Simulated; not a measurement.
# BeAs, HSE06 with spin-orbit coupling: a self-consistent calculation at fixed positions

Program: an electronic-structure code (development build), plane waves with its own PAW datasets. The cell is a known structure type with other elements put in, at an estimated volume. It was generated, and needn't be a real material.

## Input

Lengths are in Å, energies in eV and positions fractional. Keys for the starting density, mixing and convergence are left out.

```yaml
crystal:
  lattice:
    - [0.0, 2.482108, 2.482108]
    - [2.482108, 0.0, 2.482108]
    - [2.482108, 2.482108, 0.0]
  atoms:
    - { symbol: Be, position: [0.0, 0.0, 0.0] }
    - { symbol: As, position: [0.25, 0.25, 0.25] }
kpoints:
  mp_grid: { grid: [4, 4, 4], shift: [0, 0, 0] }
magnetization:
  noncollinear: true
  spin_orbit: true
scf:
  occupations: { method: fermi_dirac }
hamiltonian:
  pseudopotentials: { kind: paw_fr }
  xc: hse06
basis:
  ecutwfc: 420
```

## Result

The hybrid ran on the mesh above. Its free energy and density were then corrected to a 6×6×6 mesh, by adding the change that a PBE run showed between the two meshes.

- Free energy: -4948.9691 eV per cell, -2474.4846 eV per atom (its zero depends on the PAW datasets)
- Valence electrons: 17
- k-points at the start of the run: 8
- Spin: spinor wavefunctions, with every site's spin moment under 0.01 μB

Electrons near each atom are the smooth valence density's integral over a sphere (radii in Å: Be 1.31, As 1.40). The spheres may overlap, only waves up to 11 Å⁻¹ are summed, and the values aren't ionic charges.

| Atom | Electrons |
|---|---|
| Be 1 | 2.48 |
| As 2 | 14.29 |

Long-wave Fourier components of the smooth valence density, as its integral over the cell times exp(-iG·r), in electrons:

| h k l | d, Å | Re | Im |
|---|---|---|---|
| 0 0 1 | 2.866 | 0.53 | -9.73 |
| 0 1 0 | 2.866 | 0.53 | -9.73 |
| 1 0 0 | 2.866 | 0.53 | -9.73 |
| 1 1 1 | 2.866 | 0.53 | 9.73 |
| 0 1 1 | 2.482 | -8.42 | 0.00 |
| 1 0 1 | 2.482 | -8.42 | 0.00 |
| 1 1 0 | 2.482 | -8.42 | 0.00 |
| 0 1 -1 | 1.755 | 6.17 | 0.00 |
| 1 0 -1 | 1.755 | 6.17 | 0.00 |
| 1 1 2 | 1.755 | 6.17 | 0.00 |
| 1 2 1 | 1.755 | 6.17 | 0.00 |
| 1 -1 0 | 1.755 | 6.17 | 0.00 |
| 2 1 1 | 1.755 | 6.17 | 0.00 |
| 0 1 2 | 1.497 | -0.10 | 5.04 |

This state isn't known to be the ground state.
